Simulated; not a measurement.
# Al2S2O4Br6, PBE: a self-consistent calculation at fixed positions

Program: an electronic-structure code (development build), plane waves with its own PAW datasets. The cell is a known structure type with other elements put in, then strained and with its atoms displaced. It was generated, and needn't be a real material.

## Input

Lengths are in Å, energies in eV and positions fractional. Keys for the starting density, mixing and convergence are left out.

```yaml
crystal:
  lattice:
    - [6.346845, 0.027204, -0.009868]
    - [-2.455386, 7.228325, 0.024152]
    - [-2.310238, -1.43525, 7.747862]
  atoms:
    - { symbol: Al, position: [0.297268, 0.805204, 0.165864] }
    - { symbol: Al, position: [0.718465, 0.199868, 0.843593] }
    - { symbol: S, position: [0.397827, 0.767531, 0.775067] }
    - { symbol: S, position: [0.631293, 0.252167, 0.234799] }
    - { symbol: O, position: [0.370273, 0.758478, 0.947223] }
    - { symbol: O, position: [0.610789, 0.235047, 0.024288] }
    - { symbol: O, position: [0.604043, 0.949054, 0.766685] }
    - { symbol: O, position: [0.39564, 0.04139, 0.237564] }
    - { symbol: Br, position: [0.463247, 0.680478, 0.362991] }
    - { symbol: Br, position: [0.52826, 0.312136, 0.637345] }
    - { symbol: Br, position: [0.901663, 0.712768, 0.102259] }
    - { symbol: Br, position: [0.089365, 0.291466, 0.914236] }
    - { symbol: Br, position: [0.073142, 0.79956, 0.642219] }
    - { symbol: Br, position: [0.921274, 0.217057, 0.352642] }
kpoints:
  mp_grid: { grid: [3, 3, 3], shift: [0.0, 0.5, 0.0] }
magnetization:
  spin_polarized: false
scf:
  occupations: { method: fermi_dirac }
  lower_state_search: "off"
hamiltonian:
  pseudopotentials: { kind: paw }
  xc: pbe
total_charge: -2
basis:
  ecutwfc: 420
```

## Result

- Free energy: -21841.3725 eV per cell, -1560.0980 eV per atom (its zero depends on the PAW datasets)
- Energy extrapolated to zero smearing: -21841.2275 eV per cell
- Valence electrons: 86
- k-points at the start of the run: 14
- Spin: not polarised

Electrons near each atom are the smooth valence density's integral over a sphere (radii in Å: Al 1.40, S 1.32, O 0.95, Br 1.40). The spheres may overlap, only waves up to 11 Å⁻¹ are summed, and the values aren't ionic charges.

| Atom | Electrons |
|---|---|
| Al 1 | 3.37 |
| Al 2 | 3.46 |
| S 3 | 7.35 |
| S 4 | 6.30 |
| O 5 | 5.97 |
| O 6 | 5.79 |
| O 7 | 5.88 |
| O 8 | 5.77 |
| Br 9 | 6.27 |
| Br 10 | 6.24 |
| Br 11 | 6.20 |
| Br 12 | 6.27 |
| Br 13 | 6.31 |
| Br 14 | 6.50 |

Long-wave Fourier components of the smooth valence density, as its integral over the cell times exp(-iG·r), in electrons:

| h k l | d, Å | Re | Im |
|---|---|---|---|
| 0 0 1 | 7.748 | 10.5 | 0.16 |
| 0 1 0 | 7.123 | 9.00 | 0.12 |
| 0 1 -1 | 5.782 | 8.11 | -1.32 |
| 1 0 0 | 5.694 | -16.5 | 0.36 |
| 1 0 -1 | 5.520 | -5.08 | 1.27 |
| 1 -1 0 | 5.494 | -20.8 | -0.23 |
| 1 -1 -1 | 4.905 | -0.91 | 0.38 |
| 0 1 1 | 4.832 | -5.47 | 0.51 |
| 1 -1 1 | 4.152 | -13.9 | 0.50 |
| 1 0 1 | 4.010 | 0.83 | -1.05 |
| 1 1 -1 | 3.969 | -0.61 | -0.12 |
| 0 0 2 | 3.874 | -9.14 | 1.93 |
| 1 1 0 | 3.835 | 6.88 | -0.60 |
| 1 0 -2 | 3.832 | 4.97 | 1.23 |

This state isn't known to be the ground state.
